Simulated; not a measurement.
# I6Tl2Pb2, PBE: a self-consistent calculation at fixed positions

Program: an electronic-structure code (development build), plane waves with its own PAW datasets. The cell is strained, with displaced atoms. It was generated, and needn't be a real material.

## Input

Lengths are in Å, energies in eV and positions fractional. Keys for the starting density, mixing and convergence are left out.

```yaml
crystal:
  lattice:
    - [4.653392, 0.203296, 0.070999]
    - [1.999554, -7.455248, 0.109019]
    - [-0.182018, 0.117128, -11.858477]
  atoms:
    - { symbol: I, position: [0.016433, 0.139721, 0.74948] }
    - { symbol: I, position: [0.154643, 0.84771, 0.252465] }
    - { symbol: Tl, position: [0.300899, 0.476418, 0.751387] }
    - { symbol: Tl, position: [0.7476, 0.485545, 0.243447] }
    - { symbol: I, position: [0.601331, 0.719687, 0.977786] }
    - { symbol: I, position: [0.347094, 0.304139, 0.446998] }
    - { symbol: I, position: [0.370426, 0.301481, 0.07405] }
    - { symbol: I, position: [0.699154, 0.69746, 0.579685] }
    - { symbol: Pb, position: [0.947971, 0.014222, 0.996348] }
    - { symbol: Pb, position: [0.960574, 0.025804, 0.487629] }
kpoints:
  mp_grid: { grid: [4, 3, 2], shift: [0.0, 0.0, 0.5] }
magnetization:
  spin_polarized: false
scf:
  occupations: { method: fermi_dirac }
  lower_state_search: "off"
hamiltonian:
  pseudopotentials: { kind: paw }
  xc: pbe
basis:
  ecutwfc: 420
```

## Result

- Free energy: -91784.5983 eV per cell, -9178.4598 eV per atom (its zero depends on the PAW datasets)
- Energy extrapolated to zero smearing: -91784.5983 eV per cell
- Valence electrons: 156
- k-points at the start of the run: 12
- Spin: not polarised

Electrons near each atom are the smooth valence density's integral over a sphere (radii in Å: I 1.40, Tl 1.40, Pb 1.40). The spheres may overlap, only waves up to 11 Å⁻¹ are summed, and the values aren't ionic charges.

| Atom | Electrons |
|---|---|
| I 1 | 15.10 |
| I 2 | 15.08 |
| Tl 3 | 11.13 |
| Tl 4 | 11.14 |
| I 5 | 15.08 |
| I 6 | 15.08 |
| I 7 | 15.09 |
| I 8 | 15.07 |
| Pb 9 | 11.82 |
| Pb 10 | 11.81 |

Long-wave Fourier components of the smooth valence density, as the integral over the cell of the density times exp(-iG·r), in electrons:

| h k l | d, Å | Re | Im |
|---|---|---|---|
| 0 0 1 | 11.852 | 1.32 | -3.27 |
| 0 1 0 | 7.534 | 2.38 | -4.37 |
| 0 1 -1 | 6.421 | -3.04 | 1.96 |
| 0 1 1 | 6.297 | 5.76 | 4.73 |
| 0 0 2 | 5.926 | 14.3 | -9.09 |
| 0 1 -2 | 4.708 | 7.61 | -5.40 |
| 0 1 2 | 4.610 | 16.6 | 7.46 |
| 1 0 0 | 4.546 | 5.38 | -6.11 |
| 1 1 0 | 4.328 | 12.4 | -5.48 |
| 1 0 -1 | 4.280 | -2.09 | -5.61 |
| 1 0 1 | 4.210 | -13.9 | 4.85 |
| 1 1 -1 | 4.114 | -1.53 | 2.87 |
| 1 1 1 | 4.019 | 10.8 | -9.07 |
| 0 0 3 | 3.951 | 5.54 | -6.77 |

This state isn't known to be the ground state.
